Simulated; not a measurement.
# MnCl4N, PBE0: a self-consistent calculation at fixed positions

Program: an electronic-structure code (development build), plane waves with its own PAW datasets. The cell is a known structure type with other elements put in, at an estimated volume, with no exact symmetry. It was generated, and needn't be a real material.

## Input

Lengths are in Å, energies in eV and positions fractional. Keys for the starting density, mixing and convergence are left out.

```yaml
crystal:
  lattice:
    - [8.20863773, 0.0, 0.0]
    - [0.01719429, 8.21159262, 0.0]
    - [-0.01193893, -0.00629668, 4.02298612]
  atoms:
    - { symbol: Mn, position: [0.0, 0.0, 0.0], spin: 4.5 }
    - { symbol: Cl, position: [0.075, 0.268, 0.07] }
    - { symbol: Cl, position: [0.741, 0.071, 0.062] }
    - { symbol: Cl, position: [0.266, 0.938, 0.061] }
    - { symbol: "N", position: [0.013, 0.003, 0.611] }
    - { symbol: Cl, position: [0.934, 0.74, 0.06] }
kpoints:
  mp_grid: { grid: [3, 3, 5], shift: [0, 0, 0] }
magnetization:
  spin_polarized: true
scf:
  occupations: { method: fermi_dirac }
hamiltonian:
  pseudopotentials: { kind: paw }
  xc: pbe0
basis:
  ecutwfc: 420
```

## Result

- Free energy: -8602.6296 eV per cell, -1433.7716 eV per atom (its zero depends on the PAW datasets)
- Energy extrapolated to zero smearing: -8602.6294 eV per cell
- Valence electrons: 48
- k-points at the start of the run: 23
- Spin: collinear
- Total spin moment of the cell: about 2.0 μB

Electrons near each atom are the smooth valence density's integral over a sphere (radii in Å: Mn 1.40, Cl 1.28, N 1.02). The spheres may overlap, only waves up to 11 Å⁻¹ are summed, and the values aren't ionic charges. The spin moments are the program's own, from other spheres that don't overlap.

| Atom | Electrons | Spin moment, μB |
|---|---|---|
| Mn 1 | 15.72 | 1.91 |
| Cl 2 | 6.07 | 0.21 |
| Cl 3 | 6.14 | 0.12 |
| Cl 4 | 6.10 | 0.17 |
| N 5 | 4.76 | -0.84 |
| Cl 6 | 6.14 | 0.11 |

Long-wave Fourier components of the smooth valence density, as its integral over the cell times exp(-iG·r), in electrons:

| h k l | d, Å | Re | Im |
|---|---|---|---|
| 0 1 0 | 8.212 | 29.2 | -0.37 |
| 1 0 0 | 8.209 | 29.1 | -0.66 |
| 1 1 0 | 5.811 | 15.5 | -0.28 |
| 1 -1 0 | 5.799 | 16.1 | -0.33 |
| 0 2 0 | 4.106 | 12.7 | -0.04 |
| 2 0 0 | 4.104 | 12.2 | -0.57 |
| 0 0 1 | 4.023 | 26.1 | -4.65 |
| 1 2 0 | 3.675 | 13.8 | -0.37 |
| 2 1 0 | 3.674 | -0.69 | 0.56 |
| 1 -2 0 | 3.669 | -0.34 | -0.59 |
| 2 -1 0 | 3.668 | 13.8 | -0.62 |
| 1 0 -1 | 3.617 | 14.9 | 0.53 |
| 0 1 -1 | 3.615 | 15.3 | 0.25 |
| 0 1 1 | 3.611 | 14.8 | -0.25 |

This state isn't known to be the ground state.
